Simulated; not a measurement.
# Cr6Os2, PBE with spin-orbit coupling: a self-consistent calculation at fixed positions

Program: an electronic-structure code (development build), plane waves with its own PAW datasets. The cell is strained, with displaced atoms. It was generated, and needn't be a real material.

## Input

Lengths are in Å, energies in eV and positions fractional. Keys for the starting density, mixing and convergence are left out.

```yaml
crystal:
  lattice:
    - [4.639119, 0.026691, -0.013265]
    - [0.026691, 4.572061, 0.01948]
    - [-0.013265, 0.01948, 4.578621]
  atoms:
    - { symbol: Cr, position: [0.263746, 0.986208, 0.479306], spin: 3, spin_axis: [-0.0029, 0.00425, 0.99999] }
    - { symbol: Cr, position: [0.49995, 0.764994, 0.022895], spin: 3, spin_axis: [-0.0029, 0.00425, 0.99999] }
    - { symbol: Cr, position: [0.777537, 0.998359, 0.509141], spin: 3, spin_axis: [-0.0029, 0.00425, 0.99999] }
    - { symbol: Cr, position: [0.526934, 0.260638, 0.025421], spin: 3, spin_axis: [-0.0029, 0.00425, 0.99999] }
    - { symbol: Cr, position: [0.984896, 0.515958, 0.749727], spin: 3, spin_axis: [-0.0029, 0.00425, 0.99999] }
    - { symbol: Cr, position: [0.013559, 0.523659, 0.261304], spin: 3, spin_axis: [-0.0029, 0.00425, 0.99999] }
    - { symbol: Os, position: [0.9904, 0.029269, 0.947832], spin: 2, spin_axis: [-0.0029, 0.00425, 0.99999] }
    - { symbol: Os, position: [0.501899, 0.491359, 0.51575], spin: 2, spin_axis: [-0.0029, 0.00425, 0.99999] }
kpoints:
  mp_grid: { grid: [4, 4, 4], shift: [0.0, 0.5, 0.0] }
magnetization:
  noncollinear: true
  spin_orbit: true
scf:
  occupations: { method: gaussian, width: 0.2089 }
hamiltonian:
  pseudopotentials: { kind: paw_fr }
  xc: pbe
basis:
  ecutwfc: 420
```

## Result

- Free energy: -43093.6956 eV per cell, -5386.7119 eV per atom (its zero depends on the PAW datasets)
- Energy extrapolated to zero smearing: -43093.5957 eV per cell
- Valence electrons: 116
- k-points at the start of the run: 64
- Spin: spinor wavefunctions
- Total spin moment of the cell: about (0.0, 0.0, 0.0) μB

Electrons near each atom are the smooth valence density's integral over a sphere (radii in Å: Cr 1.40, Os 1.40). The spheres may overlap, only waves up to 11 Å⁻¹ are summed, and the values aren't ionic charges. The spin moments are the program's own, under a smooth weight round each atom that overlaps its neighbours', so an atom can show some of a neighbour's spin and they needn't add up to the total.

| Atom | Electrons | Spin moment (x, y, z), μB |
|---|---|---|
| Cr 1 | 14.09 | 0.00, 0.00, 0.00 |
| Cr 2 | 14.02 | 0.00, 0.00, 0.00 |
| Cr 3 | 14.28 | 0.00, 0.00, 0.00 |
| Cr 4 | 14.16 | 0.00, 0.00, 0.00 |
| Cr 5 | 14.25 | 0.00, 0.00, -0.01 |
| Cr 6 | 14.00 | 0.00, 0.00, 0.01 |
| Os 7 | 15.41 | 0.00, 0.00, 0.00 |
| Os 8 | 15.30 | 0.00, 0.00, 0.00 |

Long-wave Fourier components of the smooth valence density, as its integral over the cell times exp(-iG·r), in electrons:

| h k l | d, Å | Re | Im |
|---|---|---|---|
| 1 0 0 | 4.639 | 1.05 | 2.85 |
| 0 0 1 | 4.578 | -1.61 | 0.88 |
| 0 1 0 | 4.572 | 0.27 | 1.06 |
| 1 1 0 | 3.275 | 3.05 | 1.21 |
| 1 0 -1 | 3.268 | 1.59 | -3.23 |
| 1 0 1 | 3.249 | -5.61 | 7.63 |
| 0 1 1 | 3.249 | 1.23 | -0.92 |
| 1 -1 0 | 3.237 | -2.19 | -0.85 |
| 0 1 -1 | 3.221 | -0.94 | -3.55 |
| 1 1 1 | 2.666 | 0.69 | 1.38 |
| 1 1 -1 | 2.661 | -0.76 | -4.50 |
| 1 -1 -1 | 2.656 | -0.57 | -1.56 |
| 1 -1 1 | 2.631 | -2.90 | 6.22 |
| 2 0 0 | 2.319 | 28.3 | 2.18 |

This state isn't known to be the ground state.
